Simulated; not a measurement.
# KP3Ta, BLYP: a self-consistent calculation at fixed positions

Program: an electronic-structure code (development build), plane waves with its own PAW datasets. The cell is a known structure type with other elements put in, then strained and with its atoms displaced. It was generated, and needn't be a real material.

## Input

Lengths are in Å, energies in eV and positions fractional. Keys for the starting density, mixing and convergence are left out.

```yaml
crystal:
  lattice:
    - [4.567992, -0.007941, -0.049503]
    - [-0.007941, 4.566312, -0.022219]
    - [-0.049503, -0.022219, 4.643299]
  atoms:
    - { symbol: K, position: [0.519438, 0.533327, 0.52329] }
    - { symbol: P, position: [0.500284, 0.948764, 0.980947] }
    - { symbol: P, position: [0.028561, 0.505635, 0.984942] }
    - { symbol: P, position: [0.026598, 0.969549, 0.477696] }
    - { symbol: Ta, position: [0.998894, 0.008671, 0.021137] }
kpoints:
  mp_grid: { grid: [4, 4, 4], shift: [0.0, 0.5, 0.0] }
magnetization:
  spin_polarized: false
scf:
  occupations: { method: fermi_dirac, width: 0.0712 }
  lower_state_search: "off"
hamiltonian:
  pseudopotentials: { kind: paw }
  xc: blyp
basis:
  ecutwfc: 420
```

## Result

- Free energy: -13777.3830 eV per cell, -2755.4766 eV per atom (its zero depends on the PAW datasets)
- Energy extrapolated to zero smearing: -13777.3523 eV per cell
- Valence electrons: 37
- k-points at the start of the run: 32
- Spin: not polarised

Electrons near each atom are the smooth valence density's integral over a sphere (radii in Å: K 1.40, P 1.39, Ta 1.40). The spheres may overlap, only waves up to 11 Å⁻¹ are summed, and the values aren't ionic charges.

| Atom | Electrons |
|---|---|
| K 1 | 7.96 |
| P 2 | 4.76 |
| P 3 | 4.80 |
| P 4 | 4.84 |
| Ta 5 | 12.13 |

Long-wave Fourier components of the smooth valence density, as its integral over the cell times exp(-iG·r), in electrons:

| h k l | d, Å | Re | Im |
|---|---|---|---|
| 0 0 1 | 4.642 | 6.12 | -0.08 |
| 1 0 0 | 4.567 | 6.02 | -0.20 |
| 0 1 0 | 4.566 | 5.92 | 2.58 |
| 1 0 -1 | 3.291 | 10.6 | 1.53 |
| 0 1 -1 | 3.271 | 10.5 | 0.86 |
| 0 1 1 | 3.240 | 9.96 | -3.22 |
| 1 -1 0 | 3.235 | 10.5 | 1.15 |
| 1 1 0 | 3.223 | 10.3 | -2.24 |
| 1 0 1 | 3.221 | 10.2 | -2.74 |
| 1 1 -1 | 2.675 | -2.71 | 1.69 |
| 1 -1 -1 | 2.665 | -2.45 | 1.63 |
| 1 -1 1 | 2.644 | -2.69 | 0.38 |
| 1 1 1 | 2.621 | -2.14 | 0.38 |
| 0 0 2 | 2.321 | 10.3 | -1.60 |

This state isn't known to be the ground state.
